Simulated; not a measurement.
# Si4Ir4Dy2, r2SCAN +U: a self-consistent calculation at fixed positions

Program: an electronic-structure code (development build), plane waves with its own PAW datasets. The cell is a known structure type with other elements put in, at an estimated volume. It was generated, and needn't be a real material.

## Input

Lengths are in Å, energies in eV and positions fractional. Keys for the starting density, mixing and convergence are left out.

```yaml
crystal:
  lattice:
    - [0.0, 8.06153848, 0.0]
    - [4.03076924, 0.0, 0.0]
    - [2.01538462, 2.01538462, -4.99237804]
  atoms:
    - { symbol: Si, position: [0.19, 0.38, 0.24] }
    - { symbol: Si, position: [0.69, 0.38, 0.24] }
    - { symbol: Si, position: [0.31, 0.62, 0.76] }
    - { symbol: Si, position: [0.81, 0.62, 0.76] }
    - { symbol: Ir, position: [0.375, 0.25, 0.5] }
    - { symbol: Ir, position: [0.875, 0.25, 0.5] }
    - { symbol: Ir, position: [0.125, 0.75, 0.5] }
    - { symbol: Ir, position: [0.625, 0.75, 0.5] }
    - { symbol: Dy, position: [0.0, 0.0, 0.0] }
    - { symbol: Dy, position: [0.5, 0.0, 0.0] }
kpoints:
  mp_grid: { grid: [3, 5, 4], shift: [0.5, 0.5, 0.0] }
magnetization:
  spin_polarized: true
scf:
  occupations: { method: methfessel_paxton, width: 0.0449 }
hamiltonian:
  pseudopotentials: { kind: paw }
  xc: r2scan
  hubbard:
    projectors: all-electron-ortho-atomic
    sites:
      - { species: Dy, l: f, u_eff: 7.48 }
      - { species: Ir, l: d, u_eff: 0.8 }
basis:
  ecutwfc: 500
```

## Result

- Free energy: -71595.9554 eV per cell, -7159.5955 eV per atom (its zero depends on the PAW datasets)
- Energy extrapolated to zero smearing: -71595.9555 eV per cell
- Valence electrons: 124
- k-points at the start of the run: 31
- Spin: collinear
- Total spin moment of the cell: about 10.5 μB

Electrons near each atom are the smooth valence density's integral over a sphere (radii in Å: Si 1.40, Ir 1.40, Dy 1.40). The spheres may overlap, only waves up to 11 Å⁻¹ are summed, and the values aren't ionic charges. The spin moments are the program's own, from other spheres that don't overlap.

| Atom | Electrons | Spin moment, μB |
|---|---|---|
| Si 1 | 4.10 | 0.00 |
| Si 2 | 4.10 | 0.00 |
| Si 3 | 4.10 | 0.00 |
| Si 4 | 4.10 | 0.00 |
| Ir 5 | 16.37 | 0.01 |
| Ir 6 | 16.37 | 0.01 |
| Ir 7 | 16.37 | 0.01 |
| Ir 8 | 16.37 | 0.01 |
| Dy 9 | 17.71 | 5.11 |
| Dy 10 | 17.71 | 5.11 |

Long-wave Fourier components of the smooth valence density, as its integral over the cell times exp(-iG·r), in electrons:

| h k l | d, Å | Re | Im |
|---|---|---|---|
| 0 0 1 | 4.992 | -22.3 | 0.00 |
| 0 1 0 | 3.738 | 23.5 | 0.00 |
| 0 1 1 | 3.738 | 23.5 | 0.00 |
| 2 0 0 | 3.738 | 23.5 | 0.00 |
| 2 0 1 | 3.738 | 23.5 | 0.00 |
| 2 1 1 | 2.850 | -10.4 | 0.00 |
| 2 -1 0 | 2.850 | -10.4 | 0.00 |
| 0 1 2 | 2.566 | 23.5 | 0.00 |
| 0 1 -1 | 2.566 | 23.5 | 0.00 |
| 2 0 2 | 2.566 | 23.5 | 0.00 |
| 2 0 -1 | 2.566 | 23.5 | 0.00 |
| 0 0 2 | 2.496 | 51.3 | 0.00 |
| 2 1 0 | 2.475 | 53.3 | 0.00 |
| 2 1 2 | 2.475 | 53.3 | 0.00 |

This state isn't known to be the ground state. An open f shell has many self-consistent states, and a run often ends in a higher one.
